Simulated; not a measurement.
# BaNbO3, r2SCAN: a self-consistent calculation at fixed positions

Program: an electronic-structure code (development build), plane waves with its own PAW datasets. The cell matches entry 2002122 of the Crystallography Open Database, at 1.006 times its volume per atom.

## Input

Lengths are in Å, energies in eV and positions fractional. Keys for the starting density, mixing and convergence are left out.

```yaml
crystal:
  lattice:
    - [4.04747403, 0.0, 0.0]
    - [0.0, 4.04747403, 0.0]
    - [0.0, 0.0, 4.04747403]
  atoms:
    - { symbol: Ba, position: [0.5, 0.5, 0.5] }
    - { symbol: Nb, position: [0.0, 0.0, 0.0] }
    - { symbol: O, position: [0.0, 0.0, 0.5] }
    - { symbol: O, position: [0.5, 0.0, 0.0] }
    - { symbol: O, position: [0.0, 0.5, 0.0] }
kpoints:
  mp_grid: { grid: [5, 5, 5], shift: [0.0, 0.0, 0.0] }
magnetization:
  spin_polarized: false
scf:
  occupations: { method: cold, width: 0.0955 }
  lower_state_search: "off"
hamiltonian:
  pseudopotentials: { kind: paw }
  xc: r2scan
basis:
  ecutwfc: 500
```

## Result

- Free energy: -12241.4919 eV per cell, -2448.2984 eV per atom (its zero depends on the PAW datasets)
- Energy extrapolated to zero smearing: -12241.4906 eV per cell
- Valence electrons: 41
- k-points at the start of the run: 10
- Spin: not polarised

Electrons near each atom are the smooth valence density's integral over a sphere (radii in Å: Ba 1.40, Nb 1.40, O 0.95). The spheres may overlap, only waves up to 11 Å⁻¹ are summed, and the values aren't ionic charges.

| Atom | Electrons |
|---|---|
| Ba 1 | 7.43 |
| Nb 2 | 11.97 |
| O 3 | 5.80 |
| O 4 | 5.80 |
| O 5 | 5.80 |

Long-wave Fourier components of the smooth valence density, as its integral over the cell times exp(-iG·r), in electrons:

| h k l | d, Å | Re | Im |
|---|---|---|---|
| 0 0 1 | 4.048 | 8.58 | 0.00 |
| 0 1 0 | 4.048 | 8.58 | 0.00 |
| 1 0 0 | 4.048 | 8.58 | 0.00 |
| 0 1 1 | 2.862 | 5.07 | 0.00 |
| 0 1 -1 | 2.862 | 5.07 | 0.00 |
| 1 0 1 | 2.862 | 5.07 | 0.00 |
| 1 0 -1 | 2.862 | 5.07 | 0.00 |
| 1 1 0 | 2.862 | 5.07 | 0.00 |
| 1 -1 0 | 2.862 | 5.07 | 0.00 |
| 1 1 1 | 2.337 | -8.08 | 0.00 |
| 1 1 -1 | 2.337 | -8.08 | 0.00 |
| 1 -1 1 | 2.337 | -8.08 | 0.00 |
| 1 -1 -1 | 2.337 | -8.08 | 0.00 |
| 0 0 2 | 2.024 | 14.1 | 0.00 |

This state isn't known to be the ground state.
